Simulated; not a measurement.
# DyPt2, PBE: a self-consistent calculation at fixed positions

Program: an electronic-structure code (development build), plane waves with its own PAW datasets. The cell is a crystal's, with a point defect. It was generated, and needn't be a real material.

## Input

Lengths are in Å, energies in eV and positions fractional. Keys for the starting density, mixing and convergence are left out.

```yaml
crystal:
  lattice:
    - [4.14211, 0.014254, 0.007296]
    - [0.014254, 4.128285, -0.01998]
    - [0.007296, -0.01998, 4.059524]
  atoms:
    - { symbol: Dy, position: [0.942512, 0.060153, 0.023844] }
    - { symbol: Pt, position: [0.535224, 0.95268, 0.479477] }
    - { symbol: Pt, position: [0.461078, 0.588264, 0.960441] }
kpoints:
  mp_grid: { grid: [4, 4, 5], shift: [0.0, 0.5, 0.0] }
magnetization:
  spin_polarized: false
scf:
  occupations: { method: fermi_dirac }
  lower_state_search: "off"
hamiltonian:
  pseudopotentials: { kind: paw }
  xc: pbe
basis:
  ecutwfc: 420
```

## Result

- Free energy: -35648.9083 eV per cell, -11882.9694 eV per atom (its zero depends on the PAW datasets)
- Energy extrapolated to zero smearing: -35648.5043 eV per cell
- Valence electrons: 56
- k-points at the start of the run: 40
- Spin: not polarised

Electrons near each atom are the smooth valence density's integral over a sphere (radii in Å: Dy 1.40, Pt 1.40). The spheres may overlap, only waves up to 11 Å⁻¹ are summed, and the values aren't ionic charges.

| Atom | Electrons |
|---|---|
| Dy 1 | 18.06 |
| Pt 2 | 17.10 |
| Pt 3 | 17.03 |

Long-wave Fourier components of the smooth valence density, as its integral over the cell times exp(-iG·r), in electrons:

| h k l | d, Å | Re | Im |
|---|---|---|---|
| 1 0 0 | 4.142 | -12.4 | 5.13 |
| 0 1 0 | 4.128 | 15.6 | 5.58 |
| 0 0 1 | 4.059 | 14.6 | -0.69 |
| 1 1 0 | 2.934 | 11.9 | -4.18 |
| 1 -1 0 | 2.914 | 7.34 | 21.1 |
| 0 1 -1 | 2.909 | -5.58 | 3.06 |
| 1 0 1 | 2.904 | 13.3 | -3.35 |
| 1 0 -1 | 2.894 | 10.1 | 2.43 |
| 0 1 1 | 2.880 | -8.75 | -7.35 |
| 1 1 -1 | 2.383 | 25.8 | -3.55 |
| 1 -1 1 | 2.378 | 20.6 | 9.85 |
| 1 1 1 | 2.373 | 26.7 | -0.63 |
| 1 -1 -1 | 2.357 | 20.1 | 7.39 |
| 2 0 0 | 2.071 | 18.6 | 6.16 |

This state isn't known to be the ground state.
